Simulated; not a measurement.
# F6Cs2Zr, r2SCAN: a self-consistent calculation at fixed positions

Program: an electronic-structure code (development build), plane waves with its own PAW datasets. The cell is a known structure type with other elements put in, at an estimated volume. It was generated, and needn't be a real material.

## Input

Lengths are in Å, energies in eV and positions fractional. Keys for the starting density, mixing and convergence are left out.

```yaml
crystal:
  lattice:
    - [6.22792, 0.0, 0.0]
    - [-3.11396, 5.39354, 0.0]
    - [0.0, 0.0, 4.873145]
  atoms:
    - { symbol: F, position: [0.167, 0.833, 0.206] }
    - { symbol: F, position: [0.167, 0.334, 0.206] }
    - { symbol: F, position: [0.666, 0.833, 0.206] }
    - { symbol: F, position: [0.833, 0.167, 0.794] }
    - { symbol: F, position: [0.334, 0.167, 0.794] }
    - { symbol: F, position: [0.833, 0.666, 0.794] }
    - { symbol: Cs, position: [0.3333, 0.6667, 0.691] }
    - { symbol: Cs, position: [0.6667, 0.3333, 0.309] }
    - { symbol: Zr, position: [0.0, 0.0, 0.0] }
kpoints:
  mp_grid: { grid: [4, 4, 4], shift: [0.0, 0.0, 0.0] }
magnetization:
  spin_polarized: false
scf:
  occupations: { method: tetrahedron }
  lower_state_search: "off"
hamiltonian:
  pseudopotentials: { kind: paw }
  xc: r2scan
basis:
  ecutwfc: 500
```

## Result

- Free energy: -20440.7583 eV per cell, -2271.1954 eV per atom (its zero depends on the PAW datasets)
- Valence electrons: 72
- k-points at the start of the run: 24
- Spin: not polarised

Electrons near each atom are the smooth valence density's integral over a sphere (radii in Å: F 0.96, Cs 1.40, Zr 1.40). The spheres may overlap, only waves up to 11 Å⁻¹ are summed, and the values aren't ionic charges.

| Atom | Electrons |
|---|---|
| F 1 | 6.74 |
| F 2 | 6.74 |
| F 3 | 6.74 |
| F 4 | 6.74 |
| F 5 | 6.74 |
| F 6 | 6.74 |
| Cs 7 | 6.71 |
| Cs 8 | 6.71 |
| Zr 9 | 10.19 |

Long-wave Fourier components of the smooth valence density, as its integral over the cell times exp(-iG·r), in electrons:

| h k l | d, Å | Re | Im |
|---|---|---|---|
| 1 0 0 | 5.394 | 9.22 | 0.00 |
| 0 1 0 | 5.394 | 9.22 | 0.00 |
| 1 -1 0 | 5.394 | 9.21 | 0.00 |
| 0 0 1 | 4.873 | 15.0 | 0.00 |
| 0 1 1 | 3.616 | 13.4 | 0.00 |
| 0 1 -1 | 3.616 | 6.60 | 0.00 |
| 1 0 1 | 3.616 | 6.60 | 0.00 |
| 1 0 -1 | 3.616 | 13.4 | 0.00 |
| 1 -1 1 | 3.616 | 13.4 | 0.00 |
| 1 -1 -1 | 3.616 | 6.60 | 0.00 |
| 1 1 0 | 3.114 | 1.10 | 0.00 |
| 2 -1 0 | 3.114 | 1.10 | 0.00 |
| 1 -2 0 | 3.114 | 1.10 | 0.00 |
| 2 0 0 | 2.697 | -12.9 | 0.00 |

This state isn't known to be the ground state.
